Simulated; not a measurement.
# Si2Ir2Nd, r2SCAN: a self-consistent calculation at fixed positions

Program: an electronic-structure code (development build), plane waves with its own PAW datasets. The cell is disordered. It was generated, and needn't be a real material.

## Input

Lengths are in Å, energies in eV and positions fractional. Keys for the starting density, mixing and convergence are left out.

```yaml
crystal:
  lattice:
    - [5.034378, 0.044207, 0.537444]
    - [-0.721788, 4.528373, -0.51639]
    - [0.659562, 0.602205, 3.928415]
  atoms:
    - { symbol: Si, position: [0.789178, 0.787197, 0.309489] }
    - { symbol: Si, position: [0.557739, 0.891766, 0.945758] }
    - { symbol: Ir, position: [0.700155, 0.290754, 0.536795] }
    - { symbol: Ir, position: [0.053402, 0.757717, 0.718927] }
    - { symbol: Nd, position: [0.279363, 0.344853, 0.180662] }
kpoints:
  mp_grid: { grid: [4, 4, 5], shift: [0.5, 0.5, 0.0] }
magnetization:
  spin_polarized: false
scf:
  occupations: { method: gaussian, width: 0.0129 }
  lower_state_search: standard
hamiltonian:
  pseudopotentials: { kind: paw }
  xc: r2scan
basis:
  ecutwfc: 500
```

## Result

- Free energy: -32518.8861 eV per cell, -6503.7772 eV per atom (its zero depends on the PAW datasets)
- Energy extrapolated to zero smearing: -32518.8853 eV per cell
- Valence electrons: 56
- k-points at the start of the run: 40
- Spin: not polarised

Electrons near each atom are the smooth valence density's integral over a sphere (radii in Å: Si 1.40, Ir 1.40, Nd 1.40). The spheres may overlap, only waves up to 11 Å⁻¹ are summed, and the values aren't ionic charges.

| Atom | Electrons |
|---|---|
| Si 1 | 4.05 |
| Si 2 | 3.82 |
| Ir 3 | 16.22 |
| Ir 4 | 16.06 |
| Nd 5 | 11.70 |

Long-wave Fourier components of the smooth valence density, as the integral over the cell of the density times exp(-iG·r), in electrons:

| h k l | d, Å | Re | Im |
|---|---|---|---|
| 1 0 0 | 4.809 | 5.15 | 1.90 |
| 0 1 0 | 4.548 | -5.89 | -3.94 |
| 0 0 1 | 3.875 | -9.54 | 5.95 |
| 1 -1 0 | 3.623 | -5.01 | -12.9 |
| 1 0 1 | 3.524 | -5.33 | -2.80 |
| 1 1 0 | 3.058 | 7.24 | 14.9 |
| 0 1 1 | 3.037 | -10.3 | 8.88 |
| 1 -1 1 | 2.887 | 22.2 | -2.05 |
| 0 1 -1 | 2.870 | 12.5 | 2.20 |
| 1 1 1 | 2.694 | -15.7 | 8.50 |
| 1 0 -1 | 2.681 | 3.30 | -18.1 |
| 1 -1 -1 | 2.458 | -1.70 | 15.1 |
| 2 0 0 | 2.405 | -4.41 | -7.61 |
| 2 0 1 | 2.351 | 10.4 | 14.1 |

This state isn't known to be the ground state. Spin polarisation was switched off, and a magnetic state may lie much lower.
